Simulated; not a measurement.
# CoO3Ca2ReTi, a composed functional: a self-consistent calculation at fixed positions

Program: an electronic-structure code (development build), plane waves with its own PAW datasets. The cell is a stack of two films. It was generated, and needn't be a real material.

## Input

Lengths are in Å, energies in eV and positions fractional. Keys for the starting density, mixing and convergence are left out.

```yaml
crystal:
  lattice:
    - [3.203838, 0.003875, -0.061957]
    - [0.093072, -3.219139, 0.00448]
    - [-0.281847, -0.028932, 14.869276]
  atoms:
    - { symbol: Co, position: [0.005765, 0.739898, 0.396881] }
    - { symbol: O, position: [0.541668, 0.253729, 0.387885] }
    - { symbol: O, position: [0.146949, 0.795691, 0.254994] }
    - { symbol: Ca, position: [0.557339, 0.309175, 0.212858] }
    - { symbol: Ca, position: [0.612144, 0.338048, 0.567669] }
    - { symbol: O, position: [0.117084, 0.792279, 0.520828] }
    - { symbol: Re, position: [0.786641, 0.607376, 0.934978] }
    - { symbol: Ti, position: [0.292972, 0.087144, 0.85664] }
kpoints:
  mp_grid: { grid: [6, 6, 2], shift: [0.5, 0.5, 0.5] }
magnetization:
  spin_polarized: false
scf:
  occupations: { method: fermi_dirac }
  lower_state_search: "off"
hamiltonian:
  pseudopotentials: { kind: paw }
  xc:
    exchange: { pbe: { weight: 1.0, kappa: 1.239, mu: 0.1909 } }
    correlation: pbe
basis:
  ecutwfc: 420
```

## Result

- Free energy: -23765.6740 eV per cell, -2970.7092 eV per atom (its zero depends on the PAW datasets)
- Energy extrapolated to zero smearing: -23765.5480 eV per cell
- Valence electrons: 82
- k-points at the start of the run: 36
- Spin: not polarised

Electrons near each atom are the smooth valence density's integral over a sphere (radii in Å: Co 1.39, O 0.95, Ca 1.40, Re 1.40, Ti 1.40). The spheres may overlap, only waves up to 11 Å⁻¹ are summed, and the values aren't ionic charges.

| Atom | Electrons |
|---|---|
| Co 1 | 16.47 |
| O 2 | 5.47 |
| O 3 | 5.64 |
| Ca 4 | 8.67 |
| Ca 5 | 8.60 |
| O 6 | 5.69 |
| Re 7 | 13.57 |
| Ti 8 | 11.13 |

Long-wave Fourier components of the smooth valence density, as its integral over the cell times exp(-iG·r), in electrons:

| h k l | d, Å | Re | Im |
|---|---|---|---|
| 0 0 1 | 14.861 | -9.86 | -9.59 |
| 0 0 2 | 7.431 | 9.79 | 30.0 |
| 0 0 3 | 4.954 | -8.40 | 17.8 |
| 0 0 4 | 3.715 | -12.0 | 10.5 |
| 0 1 0 | 3.219 | -4.01 | 8.30 |
| 1 0 0 | 3.201 | 4.61 | 0.96 |
| 1 0 -1 | 3.154 | -6.81 | 7.29 |
| 0 1 1 | 3.149 | 5.85 | -3.03 |
| 0 1 -1 | 3.144 | -6.48 | -7.93 |
| 1 0 1 | 3.105 | -7.13 | -1.66 |
| 1 0 -2 | 2.982 | 3.50 | -3.78 |
| 0 0 5 | 2.972 | 14.8 | 3.67 |
| 0 1 2 | 2.958 | -18.6 | 11.5 |
| 0 1 -2 | 2.950 | 6.56 | 4.87 |

This state isn't known to be the ground state.
